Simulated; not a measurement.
# Mn2As2, r2SCAN +U: a self-consistent calculation at fixed positions

Program: an electronic-structure code (development build), plane waves with its own PAW datasets. The cell is a known structure type with other elements put in, at an estimated volume. It was generated, and needn't be a real material.

## Input

Lengths are in Å, energies in eV and positions fractional. Keys for the starting density, mixing and convergence are left out.

```yaml
crystal:
  lattice:
    - [5.26526152, 2.63263076, 2.63263076]
    - [2.63263076, 5.26526152, 2.63263076]
    - [2.63263076, 2.63263076, 5.26526152]
  atoms:
    - { symbol: Mn, position: [0.0, 0.0, 0.0], spin: 4.0 }
    - { symbol: Mn, position: [0.5, 0.5, 0.5], spin: 4.0 }
    - { symbol: As, position: [0.25, 0.25, 0.25] }
    - { symbol: As, position: [0.75, 0.75, 0.75] }
kpoints:
  mp_grid: { grid: [6, 6, 6], shift: [0.5, 0.5, 0.5] }
magnetization:
  spin_polarized: true
scf:
  occupations: { method: fermi_dirac, width: 0.0625 }
hamiltonian:
  pseudopotentials: { kind: paw }
  xc: r2scan
  hubbard:
    projectors: all-electron-ortho-atomic
    sites: [{ species: Mn, l: d, u_eff: 2.93 }]
basis:
  ecutwfc: 500
```

## Result

- Free energy: -17536.9669 eV per cell, -4384.2417 eV per atom (its zero depends on the PAW datasets)
- Energy extrapolated to zero smearing: -17536.9583 eV per cell
- Valence electrons: 60
- k-points at the start of the run: 28
- Spin: collinear
- Total spin moment of the cell: about 8.1 μB

Electrons near each atom are the smooth valence density's integral over a sphere (radii in Å: Mn 1.40, As 1.40). The spheres may overlap, only waves up to 11 Å⁻¹ are summed, and the values aren't ionic charges. The spin moments are the program's own, from other spheres that don't overlap.

| Atom | Electrons | Spin moment, μB |
|---|---|---|
| Mn 1 | 14.07 | 4.27 |
| Mn 2 | 14.07 | 4.27 |
| As 3 | 14.27 | -0.32 |
| As 4 | 14.27 | -0.32 |

Long-wave Fourier components of the smooth valence density, as its integral over the cell times exp(-iG·r), in electrons:

| h k l | d, Å | Re | Im |
|---|---|---|---|
| 1 0 1 | 3.040 | 0.37 | 0.00 |
| 1 1 0 | 3.040 | 0.37 | 0.00 |
| 0 1 1 | 3.040 | 0.37 | 0.00 |
| 2 2 2 | 3.040 | 0.39 | 0.00 |
| 1 1 2 | 2.633 | 37.2 | 0.00 |
| 1 2 1 | 2.633 | 37.2 | 0.00 |
| 2 1 1 | 2.633 | 37.2 | 0.00 |
| 0 1 -1 | 1.862 | 27.2 | 0.00 |
| 1 0 -1 | 1.862 | 27.2 | 0.00 |
| 1 -1 0 | 1.862 | 27.2 | 0.00 |
| 2 3 3 | 1.862 | 27.2 | 0.00 |
| 3 2 3 | 1.862 | 27.2 | 0.00 |
| 3 3 2 | 1.862 | 27.2 | 0.00 |
| 0 0 2 | 1.587 | 0.62 | 0.00 |

This state isn't known to be the ground state.
